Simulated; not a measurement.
# H8Ca4, a composed functional: a self-consistent calculation at fixed positions

Program: an electronic-structure code (development build), plane waves with its own PAW datasets. The cell is strained, with displaced atoms. It was generated, and needn't be a real material.

## Input

Lengths are in Å, energies in eV and positions fractional. Keys for the starting density, mixing and convergence are left out.

```yaml
crystal:
  lattice:
    - [5.960632, 0.014475, 0.037935]
    - [0.008749, 3.652501, 0.002772]
    - [0.043383, 0.005244, 6.86444]
  atoms:
    - { symbol: H, position: [0.333884, 0.270469, 0.411125] }
    - { symbol: H, position: [0.157762, 0.710267, 0.923348] }
    - { symbol: H, position: [0.865639, 0.256203, 0.102661] }
    - { symbol: H, position: [0.655727, 0.788382, 0.567058] }
    - { symbol: Ca, position: [0.211991, 0.338594, 0.1071] }
    - { symbol: Ca, position: [0.27729, 0.767343, 0.623805] }
    - { symbol: Ca, position: [0.729346, 0.329784, 0.382704] }
    - { symbol: Ca, position: [0.768781, 0.78296, 0.933612] }
    - { symbol: H, position: [0.012693, 0.287367, 0.673825] }
    - { symbol: H, position: [0.534799, 0.745453, 0.185427] }
    - { symbol: H, position: [0.485402, 0.300885, 0.81055] }
    - { symbol: H, position: [0.064173, 0.748675, 0.32497] }
kpoints:
  mp_grid: { grid: [3, 5, 3], shift: [0.0, 0.0, 0.5] }
magnetization:
  spin_polarized: false
scf:
  occupations: { method: methfessel_paxton, width: 0.0101 }
  lower_state_search: "off"
hamiltonian:
  pseudopotentials: { kind: paw }
  xc: { exchange: { pbe: 0.31, rpbe: 0.69 }, correlation: vwn5 }
basis:
  ecutwfc: 420
```

## Result

- Free energy: -7504.0877 eV per cell, -625.3406 eV per atom (its zero depends on the PAW datasets)
- Energy extrapolated to zero smearing: -7504.0877 eV per cell
- Valence electrons: 48
- k-points at the start of the run: 23
- Spin: not polarised

Electrons near each atom are the smooth valence density's integral over a sphere (radii in Å: H 0.66, Ca 1.40). The spheres may overlap, only waves up to 11 Å⁻¹ are summed, and the values aren't ionic charges.

| Atom | Electrons |
|---|---|
| H 1 | 0.71 |
| H 2 | 0.76 |
| H 3 | 0.76 |
| H 4 | 0.71 |
| Ca 5 | 8.55 |
| Ca 6 | 8.43 |
| Ca 7 | 8.45 |
| Ca 8 | 8.42 |
| H 9 | 0.66 |
| H 10 | 0.69 |
| H 11 | 0.66 |
| H 12 | 0.68 |

Long-wave Fourier components of the smooth valence density, as the integral over the cell of the density times exp(-iG·r), in electrons:

| h k l | d, Å | Re | Im |
|---|---|---|---|
| 0 0 1 | 6.864 | 1.78 | -1.88 |
| 1 0 0 | 5.960 | 0.55 | -0.32 |
| 1 0 1 | 4.529 | 6.73 | -0.10 |
| 1 0 -1 | 4.472 | 1.50 | 1.94 |
| 0 1 0 | 3.652 | -5.29 | 1.63 |
| 0 0 2 | 3.432 | 5.79 | -1.55 |
| 0 1 1 | 3.226 | -11.9 | 5.60 |
| 0 1 -1 | 3.222 | 11.8 | -3.45 |
| 1 1 0 | 3.121 | -0.23 | 0.20 |
| 1 -1 0 | 3.108 | -0.65 | 2.28 |
| 1 0 2 | 2.991 | -17.0 | 2.25 |
| 2 0 0 | 2.980 | -19.4 | -1.79 |
| 1 0 -2 | 2.958 | 18.3 | 3.86 |
| 1 1 1 | 2.849 | -14.1 | 6.48 |

This state isn't known to be the ground state.
